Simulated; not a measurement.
# Zr2W4, PBE: a self-consistent calculation at fixed positions

Program: an electronic-structure code (development build), plane waves with its own PAW datasets. The cell is a known structure type with other elements put in, at an estimated volume. It was generated, and needn't be a real material.

## Input

Lengths are in Å, energies in eV and positions fractional. Keys for the starting density, mixing and convergence are left out.

```yaml
crystal:
  lattice:
    - [0.0, 3.870021, 3.870021]
    - [3.870021, 0.0, 3.870021]
    - [3.870021, 3.870021, 0.0]
  atoms:
    - { symbol: Zr, position: [0.0, 0.0, 0.0] }
    - { symbol: Zr, position: [0.25, 0.25, 0.25] }
    - { symbol: W, position: [0.625, 0.625, 0.625] }
    - { symbol: W, position: [0.125, 0.625, 0.625] }
    - { symbol: W, position: [0.625, 0.625, 0.125] }
    - { symbol: W, position: [0.625, 0.125, 0.625] }
kpoints:
  mp_grid: { grid: [4, 4, 4], shift: [0.0, 0.0, 0.0] }
magnetization:
  spin_polarized: false
scf:
  occupations: { method: fermi_dirac }
  lower_state_search: "off"
hamiltonian:
  pseudopotentials: { kind: paw }
  xc: pbe
basis:
  ecutwfc: 420
```

## Result

- Free energy: -49907.8715 eV per cell, -8317.9786 eV per atom (its zero depends on the PAW datasets)
- Energy extrapolated to zero smearing: -49907.8429 eV per cell
- Valence electrons: 80
- k-points at the start of the run: 8
- Spin: not polarised

Electrons near each atom are the smooth valence density's integral over a sphere (radii in Å: Zr 1.40, W 1.40). The spheres may overlap, only waves up to 11 Å⁻¹ are summed, and the values aren't ionic charges.

| Atom | Electrons |
|---|---|
| Zr 1 | 9.92 |
| Zr 2 | 9.92 |
| W 3 | 12.53 |
| W 4 | 12.53 |
| W 5 | 12.53 |
| W 6 | 12.53 |

Long-wave Fourier components of the smooth valence density, as its integral over the cell times exp(-iG·r), in electrons:

| h k l | d, Å | Re | Im |
|---|---|---|---|
| 1 1 1 | 4.469 | -6.09 | -6.09 |
| 0 1 0 | 4.469 | -6.09 | 6.09 |
| 1 0 0 | 4.469 | -6.09 | 6.09 |
| 0 0 1 | 4.469 | -6.09 | 6.09 |
| 0 1 -1 | 2.736 | 10.5 | 0.00 |
| 1 0 -1 | 2.736 | 10.5 | 0.00 |
| 1 1 2 | 2.736 | 10.5 | 0.00 |
| 1 2 1 | 2.736 | 10.5 | 0.00 |
| 1 -1 0 | 2.736 | 10.5 | 0.00 |
| 2 1 1 | 2.736 | 10.5 | 0.00 |
| 0 1 2 | 2.334 | 11.4 | 11.4 |
| 0 2 1 | 2.334 | 11.4 | 11.4 |
| 1 0 2 | 2.334 | 11.4 | 11.4 |
| 1 2 2 | 2.334 | 11.4 | -11.4 |

This state isn't known to be the ground state.
